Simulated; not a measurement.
# Ni4Dy4Sn4, PBEsol: a self-consistent calculation at fixed positions

Program: an electronic-structure code (development build), plane waves with its own PAW datasets. The cell is a slab in vacuum. It was generated, and needn't be a real material.

## Input

Lengths are in Å, energies in eV and positions fractional. Keys for the starting density, mixing and convergence are left out.

```yaml
crystal:
  lattice:
    - [4.336119, 0.0, 0.0]
    - [-0.292754, -7.369989, 0.0]
    - [0.0, 0.0, 23.62215302]
  atoms:
    - { symbol: Ni, position: [0.226012, 0.159631, 0.53744905] }
    - { symbol: Ni, position: [0.729824, 0.307006, 0.35983172] }
    - { symbol: Ni, position: [0.207655, 0.625093, 0.63248943] }
    - { symbol: Ni, position: [0.762759, 0.816434, 0.46993746] }
    - { symbol: Dy, position: [0.213954, 0.998305, 0.40529474] }
    - { symbol: Dy, position: [0.821838, 0.474028, 0.57191318] }
    - { symbol: Dy, position: [0.278126, 0.50507, 0.43969213] }
    - { symbol: Dy, position: [0.805381, 0.936595, 0.60031968] }
    - { symbol: Sn, position: [0.294992, 0.253101, 0.64016828] }
    - { symbol: Sn, position: [0.74947, 0.156788, 0.46574986] }
    - { symbol: Sn, position: [0.170473, 0.760183, 0.53200872] }
    - { symbol: Sn, position: [0.748077, 0.718888, 0.36876692] }
kpoints:
  mp_grid: { grid: [4, 3, 1], shift: [0.0, 0.5, 0.0] }
magnetization:
  spin_polarized: false
scf:
  occupations: { method: fermi_dirac }
  lower_state_search: "off"
hamiltonian:
  pseudopotentials: { kind: paw }
  xc: pbesol
efield:
  axis: 3
  dipole_correction: true
basis:
  ecutwfc: 420
```

## Result

- Free energy: -88989.3318 eV per cell, -7415.7777 eV per atom (its zero depends on the PAW datasets)
- Energy extrapolated to zero smearing: -88987.6878 eV per cell
- Valence electrons: 208
- k-points at the start of the run: 7
- Spin: not polarised

Electrons near each atom are the smooth valence density's integral over a sphere (radii in Å: Ni 1.38, Dy 1.40, Sn 1.40). The spheres may overlap, only waves up to 11 Å⁻¹ are summed, and the values aren't ionic charges.

| Atom | Electrons |
|---|---|
| Ni 1 | 17.51 |
| Ni 2 | 17.14 |
| Ni 3 | 17.47 |
| Ni 4 | 17.84 |
| Dy 5 | 18.00 |
| Dy 6 | 18.04 |
| Dy 7 | 17.88 |
| Dy 8 | 17.96 |
| Sn 9 | 12.27 |
| Sn 10 | 12.47 |
| Sn 11 | 12.67 |
| Sn 12 | 12.32 |

Long-wave Fourier components of the smooth valence density, as its integral over the cell times exp(-iG·r), in electrons:

| h k l | d, Å | Re | Im |
|---|---|---|---|
| 0 0 1 | 23.622 | -172 | 2.46 |
| 0 0 2 | 11.811 | 87.0 | -3.53 |
| 0 0 3 | 7.874 | -0.36 | 2.56 |
| 0 1 0 | 7.370 | 1.87 | 4.03 |
| 0 1 1 | 7.035 | -8.49 | -10.0 |
| 0 1 -1 | 7.035 | -1.70 | -0.80 |
| 0 1 2 | 6.253 | 15.6 | 14.9 |
| 0 1 -2 | 6.253 | 7.78 | 0.34 |
| 0 0 4 | 5.905 | -46.3 | 0.21 |
| 0 1 3 | 5.381 | -15.3 | -13.9 |
| 0 1 -3 | 5.381 | -15.3 | -0.03 |
| 0 0 5 | 4.724 | 43.7 | -3.91 |
| 0 1 4 | 4.609 | 4.44 | 5.80 |
| 0 1 -4 | 4.609 | 19.3 | -1.55 |

This state isn't known to be the ground state.
